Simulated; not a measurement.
# F8Be6Sr2, r2SCAN: a self-consistent calculation at fixed positions

Program: an electronic-structure code (development build), plane waves with its own PAW datasets. The cell is a known structure type with other elements put in, at an estimated volume. It was generated, and needn't be a real material.

## Input

Lengths are in Å, energies in eV and positions fractional. Keys for the starting density, mixing and convergence are left out.

```yaml
crystal:
  lattice:
    - [4.741973, 0.0, 0.0]
    - [-2.370986, 4.10667, 0.0]
    - [0.0, 0.0, 9.213424]
  atoms:
    - { symbol: F, position: [0.66667, 0.33333, 0.25] }
    - { symbol: F, position: [0.33333, 0.66667, 0.75] }
    - { symbol: Be, position: [0.0, 0.0, 0.0] }
    - { symbol: Be, position: [0.0, 0.0, 0.5] }
    - { symbol: F, position: [0.66629, 0.0, 0.0] }
    - { symbol: F, position: [0.33371, 0.33371, 0.5] }
    - { symbol: F, position: [0.0, 0.66629, 0.0] }
    - { symbol: F, position: [0.66629, 0.0, 0.5] }
    - { symbol: F, position: [0.33371, 0.33371, 0.0] }
    - { symbol: F, position: [0.0, 0.66629, 0.5] }
    - { symbol: Sr, position: [0.33333, 0.66667, 0.25] }
    - { symbol: Sr, position: [0.66667, 0.33333, 0.75] }
    - { symbol: Be, position: [0.33333, 0.66667, 0.57075] }
    - { symbol: Be, position: [0.33334, 0.66667, 0.92925] }
    - { symbol: Be, position: [0.66667, 0.33333, 0.07075] }
    - { symbol: Be, position: [0.66667, 0.33334, 0.42925] }
kpoints:
  mp_grid: { grid: [5, 5, 2], shift: [0.0, 0.0, 0.0] }
magnetization:
  spin_polarized: false
scf:
  occupations: { method: fermi_dirac }
  lower_state_search: "off"
hamiltonian:
  pseudopotentials: { kind: paw }
  xc: r2scan
basis:
  ecutwfc: 500
```

## Result

- Free energy: -14145.9116 eV per cell, -884.1195 eV per atom (its zero depends on the PAW datasets)
- Energy extrapolated to zero smearing: -14145.8468 eV per cell
- Valence electrons: 88
- k-points at the start of the run: 10
- Spin: not polarised

Electrons near each atom are the smooth valence density's integral over a sphere (radii in Å: F 0.96, Be 1.31, Sr 1.40). The spheres may overlap, only waves up to 11 Å⁻¹ are summed, and the values aren't ionic charges.

| Atom | Electrons |
|---|---|
| F 1 | 6.81 |
| F 2 | 6.81 |
| Be 3 | 4.30 |
| Be 4 | 4.30 |
| F 5 | 6.86 |
| F 6 | 6.86 |
| F 7 | 6.86 |
| F 8 | 6.86 |
| F 9 | 6.86 |
| F 10 | 6.86 |
| Sr 11 | 8.18 |
| Sr 12 | 8.18 |
| Be 13 | 3.54 |
| Be 14 | 3.54 |
| Be 15 | 3.54 |
| Be 16 | 3.54 |

Long-wave Fourier components of the smooth valence density, as its integral over the cell times exp(-iG·r), in electrons:

| h k l | d, Å | Re | Im |
|---|---|---|---|
| 0 0 2 | 4.607 | 15.4 | 0.00 |
| 0 1 0 | 4.107 | -11.6 | 0.00 |
| 1 0 0 | 4.107 | -11.6 | 0.00 |
| 1 -1 0 | 4.107 | -11.6 | 0.00 |
| 0 1 1 | 3.751 | -1.24 | 0.00 |
| 0 1 -1 | 3.751 | 1.24 | 0.00 |
| 1 0 1 | 3.751 | 1.24 | 0.00 |
| 1 0 -1 | 3.751 | -1.24 | 0.00 |
| 1 -1 1 | 3.751 | -1.24 | 0.00 |
| 1 -1 -1 | 3.751 | 1.24 | 0.00 |
| 0 1 2 | 3.066 | 10.3 | 0.00 |
| 0 1 -2 | 3.066 | 10.3 | 0.00 |
| 1 0 2 | 3.066 | 10.3 | 0.00 |
| 1 0 -2 | 3.066 | 10.3 | 0.00 |

This state isn't known to be the ground state.
